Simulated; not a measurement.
# CsCl, PBE: a self-consistent calculation at fixed positions

Program: an electronic-structure code (development build), plane waves with its own PAW datasets. The cell is a known structure type with other elements put in, then strained and with its atoms displaced. It was generated, and needn't be a real material.

## Input

Lengths are in Å, energies in eV and positions fractional. Keys for the starting density, mixing and convergence are left out.

```yaml
crystal:
  lattice:
    - [4.155185, 0.061934, 0.037935]
    - [0.061934, 4.076052, 0.084077]
    - [0.037935, 0.084077, 4.13051]
  atoms:
    - { symbol: Cs, position: [0.004666, 0.844159, 0.983326] }
    - { symbol: Cl, position: [0.515852, 0.4609, 0.499495] }
kpoints:
  mp_grid: { grid: [4, 5, 4], shift: [0.0, 0.5, 0.5] }
magnetization:
  spin_polarized: false
scf:
  occupations: { method: fermi_dirac, width: 0.062 }
  lower_state_search: "off"
hamiltonian:
  pseudopotentials: { kind: paw }
  xc: pbe
basis:
  ecutwfc: 420
```

## Result

- Free energy: -6754.0175 eV per cell, -3377.0088 eV per atom (its zero depends on the PAW datasets)
- Energy extrapolated to zero smearing: -6754.0175 eV per cell
- Valence electrons: 16
- k-points at the start of the run: 40
- Spin: not polarised

Electrons near each atom are the smooth valence density's integral over a sphere (radii in Å: Cs 1.40, Cl 1.28). The spheres may overlap, only waves up to 11 Å⁻¹ are summed, and the values aren't ionic charges.

| Atom | Electrons |
|---|---|
| Cs 1 | 6.70 |
| Cl 2 | 6.22 |

Long-wave Fourier components of the smooth valence density, as its integral over the cell times exp(-iG·r), in electrons:

| h k l | d, Å | Re | Im |
|---|---|---|---|
| 1 0 0 | 4.153 | -0.17 | 0.36 |
| 0 0 1 | 4.127 | -0.23 | 0.49 |
| 0 1 0 | 4.072 | -2.17 | 2.76 |
| 0 1 1 | 2.959 | 4.76 | 3.43 |
| 1 0 1 | 2.953 | 6.36 | -0.12 |
| 1 1 0 | 2.952 | 5.13 | 2.85 |
| 1 0 -1 | 2.902 | 6.13 | -0.72 |
| 1 -1 0 | 2.866 | 4.57 | -3.41 |
| 0 1 -1 | 2.842 | 4.89 | 2.82 |
| 1 1 1 | 2.450 | -1.51 | 1.18 |
| 1 -1 -1 | 2.372 | -1.41 | -0.66 |
| 1 1 -1 | 2.355 | -1.16 | 0.84 |
| 1 -1 1 | 2.336 | -1.11 | -0.45 |
| 2 0 0 | 2.077 | 2.30 | -0.35 |

This state isn't known to be the ground state.
